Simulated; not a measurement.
# V2Cl2Ge2, PBE: a self-consistent calculation at fixed positions

Program: an electronic-structure code (development build), plane waves with its own PAW datasets. The cell is a known structure type with other elements put in, at an estimated volume. It was generated, and needn't be a real material.

## Input

Lengths are in Å, energies in eV and positions fractional. Keys for the starting density, mixing and convergence are left out.

```yaml
crystal:
  lattice:
    - [4.023797, 0.0, 0.0]
    - [0.0, 3.512839, 0.0]
    - [0.0, 0.0, 8.420169]
  atoms:
    - { symbol: V, position: [0.0, 0.5, 0.1148] }
    - { symbol: V, position: [0.5, 0.0, 0.8852] }
    - { symbol: Cl, position: [0.0, 0.0, 0.3279] }
    - { symbol: Cl, position: [0.5, 0.5, 0.6721] }
    - { symbol: Ge, position: [0.0, 0.0, 0.9542] }
    - { symbol: Ge, position: [0.5, 0.5, 0.0458] }
kpoints:
  mp_grid: { grid: [5, 5, 2], shift: [0.0, 0.0, 0.5] }
magnetization:
  spin_polarized: false
scf:
  occupations: { method: gaussian, width: 0.1828 }
  lower_state_search: "off"
hamiltonian:
  pseudopotentials: { kind: paw }
  xc: pbe
basis:
  ecutwfc: 420
```

## Result

- Free energy: -16569.6796 eV per cell, -2761.6133 eV per atom (its zero depends on the PAW datasets)
- Energy extrapolated to zero smearing: -16569.6254 eV per cell
- Valence electrons: 68
- k-points at the start of the run: 9
- Spin: not polarised

Electrons near each atom are the smooth valence density's integral over a sphere (radii in Å: V 1.40, Cl 1.28, Ge 1.40). The spheres may overlap, only waves up to 11 Å⁻¹ are summed, and the values aren't ionic charges.

| Atom | Electrons |
|---|---|
| V 1 | 13.18 |
| V 2 | 13.18 |
| Cl 3 | 6.17 |
| Cl 4 | 6.17 |
| Ge 5 | 14.14 |
| Ge 6 | 14.14 |

Long-wave Fourier components of the smooth valence density, as its integral over the cell times exp(-iG·r), in electrons:

| h k l | d, Å | Re | Im |
|---|---|---|---|
| 0 0 1 | 8.420 | 37.5 | 0.00 |
| 0 0 2 | 4.210 | 16.4 | 0.00 |
| 1 0 1 | 3.631 | 0.00 | -13.9 |
| 1 0 -1 | 3.631 | 0.00 | 13.9 |
| 0 1 1 | 3.242 | 0.00 | 10.5 |
| 0 1 -1 | 3.242 | 0.00 | -10.5 |
| 1 0 2 | 2.909 | 0.00 | -0.46 |
| 1 0 -2 | 2.909 | 0.00 | 0.46 |
| 0 0 3 | 2.807 | 9.74 | 0.00 |
| 0 1 2 | 2.697 | 0.00 | 30.1 |
| 0 1 -2 | 2.697 | 0.00 | -30.1 |
| 1 1 0 | 2.646 | 8.43 | 0.00 |
| 1 -1 0 | 2.646 | 8.43 | 0.00 |
| 1 1 1 | 2.525 | 3.29 | 0.00 |

This state isn't known to be the ground state.
